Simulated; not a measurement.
# Fe2K2S4, PBE: a self-consistent calculation at fixed positions

Program: an electronic-structure code (development build), plane waves with its own PAW datasets. The cell is a slab in vacuum. It was generated, and needn't be a real material.

## Input

Lengths are in Å, energies in eV and positions fractional. Keys for the starting density, mixing and convergence are left out.

```yaml
crystal:
  lattice:
    - [6.907459, 0.0, 0.0]
    - [-1.945483, 9.416705, 0.0]
    - [0.0, 0.0, 12.54908]
  atoms:
    - { symbol: Fe, position: [0.781607, 0.65027, 0.182992] }
    - { symbol: Fe, position: [0.915783, 0.883812, 0.058476] }
    - { symbol: K, position: [0.615715, 0.29464, 0.027247] }
    - { symbol: K, position: [0.07752, 0.232483, 0.22554] }
    - { symbol: S, position: [0.799761, 0.878852, 0.235094] }
    - { symbol: S, position: [0.449313, 0.554728, 0.19745] }
    - { symbol: S, position: [0.900587, 0.653586, 0.017391] }
    - { symbol: S, position: [0.244945, 0.987294, 0.050724] }
kpoints:
  mp_grid: { grid: [3, 2, 1], shift: [0.5, 0.5, 0.0] }
magnetization:
  spin_polarized: false
scf:
  occupations: { method: fermi_dirac, width: 0.0276 }
  lower_state_search: "off"
hamiltonian:
  pseudopotentials: { kind: paw }
  xc: pbe
basis:
  ecutwfc: 420
```

## Result

- Free energy: -15643.2138 eV per cell, -1955.4017 eV per atom (its zero depends on the PAW datasets)
- Energy extrapolated to zero smearing: -15643.1944 eV per cell
- Valence electrons: 74
- k-points at the start of the run: 3
- Spin: not polarised

Electrons near each atom are the smooth valence density's integral over a sphere (radii in Å: Fe 1.40, K 1.40, S 1.32). The spheres may overlap, only waves up to 11 Å⁻¹ are summed, and the values aren't ionic charges.

| Atom | Electrons |
|---|---|
| Fe 1 | 15.53 |
| Fe 2 | 15.45 |
| K 3 | 7.77 |
| K 4 | 7.77 |
| S 5 | 5.18 |
| S 6 | 5.08 |
| S 7 | 5.24 |
| S 8 | 5.10 |

Long-wave Fourier components of the smooth valence density, as its integral over the cell times exp(-iG·r), in electrons:

| h k l | d, Å | Re | Im |
|---|---|---|---|
| 0 0 1 | 12.549 | 44.4 | -43.4 |
| 0 1 0 | 9.417 | 2.31 | 18.0 |
| 0 1 1 | 7.532 | 17.5 | 14.6 |
| 0 1 -1 | 7.532 | -6.09 | 8.26 |
| 1 0 0 | 6.765 | 17.5 | 24.2 |
| 0 0 2 | 6.274 | 1.05 | -33.8 |
| 1 -1 0 | 6.111 | 33.4 | -18.7 |
| 1 0 1 | 5.955 | 26.0 | 4.84 |
| 1 0 -1 | 5.955 | -3.73 | 24.5 |
| 1 -1 1 | 5.494 | 13.2 | -45.4 |
| 1 -1 -1 | 5.494 | 18.9 | 4.51 |
| 0 1 2 | 5.222 | 24.8 | -1.27 |
| 0 1 -2 | 5.222 | -0.81 | -0.14 |
| 1 1 0 | 5.033 | -6.09 | 5.52 |

This state isn't known to be the ground state.
